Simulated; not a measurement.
# TbIrO6Ba2, PBE: a self-consistent calculation at fixed positions

Program: an electronic-structure code (development build), plane waves with its own PAW datasets. The cell is strained, with displaced atoms. It was generated, and needn't be a real material.

## Input

Lengths are in Å, energies in eV and positions fractional. Keys for the starting density, mixing and convergence are left out.

```yaml
crystal:
  lattice:
    - [-0.050301, 4.082806, 3.972273]
    - [4.202811, -0.074135, 3.996107]
    - [4.298038, 4.201867, -0.169362]
  atoms:
    - { symbol: Tb, position: [0.48971, 0.514201, 0.457379], spin: 6.0 }
    - { symbol: Ir, position: [0.968119, 0.036669, 0.013516], spin: 1.0 }
    - { symbol: O, position: [0.74988, 0.24842, 0.261413] }
    - { symbol: O, position: [0.248161, 0.785349, 0.169692] }
    - { symbol: O, position: [0.277022, 0.771037, 0.760405] }
    - { symbol: O, position: [0.751007, 0.252334, 0.76028] }
    - { symbol: O, position: [0.249888, 0.229774, 0.791628] }
    - { symbol: O, position: [0.740916, 0.799548, 0.228445] }
    - { symbol: Ba, position: [0.2355, 0.247716, 0.256052] }
    - { symbol: Ba, position: [0.758827, 0.7449, 0.766559] }
kpoints:
  mp_grid: { grid: [4, 4, 4], shift: [0.0, 0.0, 0.0] }
magnetization:
  spin_polarized: true
scf:
  occupations: { method: fermi_dirac }
hamiltonian:
  pseudopotentials: { kind: paw }
  xc: pbe
basis:
  ecutwfc: 420
```

## Result

- Free energy: -37189.4212 eV per cell, -3718.9421 eV per atom (its zero depends on the PAW datasets)
- Energy extrapolated to zero smearing: -37189.2975 eV per cell
- Valence electrons: 92
- k-points at the start of the run: 36
- Spin: collinear
- Total spin moment of the cell: about 5.5 μB

Electrons near each atom are the smooth valence density's integral over a sphere (radii in Å: Tb 1.40, Ir 1.40, O 0.95, Ba 1.40). The spheres may overlap, only waves up to 11 Å⁻¹ are summed, and the values aren't ionic charges. The spin moments are the program's own, from other spheres that don't overlap.

| Atom | Electrons | Spin moment, μB |
|---|---|---|
| Tb 1 | 17.16 | 5.87 |
| Ir 2 | 16.79 | -0.27 |
| O 3 | 5.78 | 0.01 |
| O 4 | 5.76 | -0.03 |
| O 5 | 5.57 | 0.04 |
| O 6 | 5.65 | -0.08 |
| O 7 | 5.71 | 0.00 |
| O 8 | 5.75 | -0.02 |
| Ba 9 | 7.39 | 0.00 |
| Ba 10 | 7.39 | 0.00 |

Long-wave Fourier components of the smooth valence density, as the integral over the cell of the density times exp(-iG·r), in electrons:

| h k l | d, Å | Re | Im |
|---|---|---|---|
| 0 0 1 | 4.967 | 4.34 | -4.50 |
| 0 1 0 | 4.820 | 2.12 | -2.06 |
| 1 0 0 | 4.778 | -2.24 | 1.69 |
| 1 1 1 | 4.700 | 0.98 | -5.09 |
| 0 1 1 | 4.273 | 25.1 | -0.05 |
| 1 0 1 | 4.176 | 25.6 | 2.47 |
| 1 1 0 | 4.064 | 25.8 | -3.22 |
| 1 1 2 | 3.001 | 18.8 | 1.29 |
| 1 0 -1 | 2.997 | 18.0 | -1.52 |
| 0 1 -1 | 2.983 | 19.9 | -1.71 |
| 1 -1 0 | 2.973 | 17.6 | 5.98 |
| 1 2 1 | 2.895 | 18.3 | 2.59 |
| 2 1 1 | 2.847 | 16.8 | 1.55 |
| 0 1 2 | 2.603 | 2.61 | -6.82 |

This state isn't known to be the ground state. An open f shell has many self-consistent states, and a run often ends in a higher one.
